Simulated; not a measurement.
# N2CLi2, PBEsol: a self-consistent calculation at fixed positions

Program: an electronic-structure code (development build), plane waves with its own PAW datasets. The cell is strained, with displaced atoms. It was generated, and needn't be a real material.

## Input

Lengths are in Å, energies in eV and positions fractional. Keys for the starting density, mixing and convergence are left out.

```yaml
crystal:
  lattice:
    - [0.001202, 3.736427, 0.001005]
    - [3.71728, 0.001202, 0.005648]
    - [1.852602, 1.867634, -4.384078]
  atoms:
    - { symbol: "N", position: [0.122934, 0.143267, 0.726147] }
    - { symbol: "N", position: [0.906933, 0.844303, 0.239901] }
    - { symbol: C, position: [0.986994, 0.017532, 0.990387] }
    - { symbol: Li, position: [0.736831, 0.261584, 0.470829] }
    - { symbol: Li, position: [0.263304, 0.764243, 0.495211] }
kpoints:
  mp_grid: { grid: [5, 5, 4], shift: [0.0, 0.0, 0.0] }
magnetization:
  spin_polarized: false
scf:
  occupations: { method: fermi_dirac }
  lower_state_search: "off"
hamiltonian:
  pseudopotentials: { kind: paw }
  xc: pbesol
basis:
  ecutwfc: 420
```

## Result

- Free energy: -1411.8204 eV per cell, -282.3641 eV per atom (its zero depends on the PAW datasets)
- Energy extrapolated to zero smearing: -1411.8204 eV per cell
- Valence electrons: 20
- k-points at the start of the run: 51
- Spin: not polarised

Electrons near each atom are the smooth valence density's integral over a sphere (radii in Å: N 1.02, C 1.06, Li 1.40). The spheres may overlap, only waves up to 11 Å⁻¹ are summed, and the values aren't ionic charges.

| Atom | Electrons |
|---|---|
| N 1 | 5.51 |
| N 2 | 5.60 |
| C 3 | 5.93 |
| Li 4 | 3.07 |
| Li 5 | 3.05 |

Long-wave Fourier components of the smooth valence density, as the integral over the cell of the density times exp(-iG·r), in electrons:

| h k l | d, Å | Re | Im |
|---|---|---|---|
| 0 0 1 | 4.387 | -2.02 | -0.32 |
| 1 0 0 | 3.438 | 8.17 | -0.38 |
| 1 0 1 | 3.437 | 7.65 | 0.46 |
| 0 1 0 | 3.426 | 7.03 | -0.07 |
| 0 1 1 | 3.419 | 8.13 | 0.77 |
| 1 1 1 | 2.636 | 4.65 | 0.30 |
| 1 -1 0 | 2.634 | 4.35 | -0.74 |
| 1 0 -1 | 2.304 | -1.94 | 0.74 |
| 1 0 2 | 2.303 | -3.67 | -0.42 |
| 0 1 -1 | 2.302 | -2.72 | 0.03 |
| 0 1 2 | 2.295 | -1.37 | -0.80 |
| 1 1 0 | 2.262 | 4.42 | -0.27 |
| 1 -1 1 | 2.260 | 3.04 | 0.96 |
| 1 1 2 | 2.257 | 4.38 | 0.50 |

This state isn't known to be the ground state.
